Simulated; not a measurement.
# Cu2Sc2O4, r2SCAN +U: a self-consistent calculation at fixed positions

Program: an electronic-structure code (development build), plane waves with its own PAW datasets. The cell matches entry 4000164 of the Crystallography Open Database, at 0.974 times its volume per atom.

## Input

Lengths are in Å, energies in eV and positions fractional. Keys for the starting density, mixing and convergence are left out.

```yaml
crystal:
  lattice:
    - [3.19971543, 0.0, 0.0]
    - [-1.59985771, 2.77103783, 0.0]
    - [0.0, 0.0, 11.31474893]
  atoms:
    - { symbol: Cu, position: [0.3333, 0.6667, 0.25] }
    - { symbol: Cu, position: [0.6666, 0.3333, 0.75] }
    - { symbol: Sc, position: [0.0, 0.0, 0.0] }
    - { symbol: Sc, position: [0.0, 0.0, 0.5] }
    - { symbol: O, position: [0.3333, 0.6667, 0.08969] }
    - { symbol: O, position: [0.6666, 0.3333, 0.58969] }
    - { symbol: O, position: [0.3333, 0.6667, 0.41031] }
    - { symbol: O, position: [0.6667, 0.3334, 0.91031] }
kpoints:
  mp_grid: { grid: [6, 6, 2], shift: [0.0, 0.0, 0.5] }
magnetization:
  spin_polarized: true
scf:
  occupations: { method: fermi_dirac }
hamiltonian:
  pseudopotentials: { kind: paw }
  xc: r2scan
  hubbard:
    projectors: all-electron-ortho-atomic
    sites: [{ species: Cu, l: d, u_eff: 5.25 }]
basis:
  ecutwfc: 500
```

## Result

- Free energy: -19826.9534 eV per cell, -2478.3692 eV per atom (its zero depends on the PAW datasets)
- Energy extrapolated to zero smearing: -19826.9534 eV per cell
- Valence electrons: 84
- k-points at the start of the run: 36
- Spin: collinear, with every site's spin moment under 0.01 μB

Electrons near each atom are the smooth valence density's integral over a sphere (radii in Å: Cu 1.40, Sc 1.40, O 0.95). The spheres may overlap, only waves up to 11 Å⁻¹ are summed, and the values aren't ionic charges.

| Atom | Electrons |
|---|---|
| Cu 1 | 19.14 |
| Cu 2 | 19.14 |
| Sc 3 | 9.99 |
| Sc 4 | 9.99 |
| O 5 | 5.83 |
| O 6 | 5.83 |
| O 7 | 5.83 |
| O 8 | 5.83 |

Long-wave Fourier components of the smooth valence density, as its integral over the cell times exp(-iG·r), in electrons:

| h k l | d, Å | Re | Im |
|---|---|---|---|
| 0 0 2 | 5.657 | -7.23 | 0.00 |
| 0 0 4 | 2.829 | 29.5 | 0.00 |
| 0 1 0 | 2.771 | -11.0 | 0.00 |
| 1 0 0 | 2.771 | -11.0 | -0.01 |
| 1 -1 0 | 2.771 | -11.0 | -0.01 |
| 0 1 1 | 2.692 | 31.7 | 0.00 |
| 0 1 -1 | 2.692 | -31.7 | 0.00 |
| 1 0 1 | 2.692 | -31.7 | -0.01 |
| 1 0 -1 | 2.692 | 31.7 | 0.01 |
| 1 -1 1 | 2.692 | 31.7 | 0.01 |
| 1 -1 -1 | 2.692 | -31.7 | -0.01 |
| 0 1 2 | 2.489 | 20.4 | 0.00 |
| 0 1 -2 | 2.489 | 20.4 | 0.00 |
| 1 0 2 | 2.489 | 20.5 | 0.01 |

This state isn't known to be the ground state.
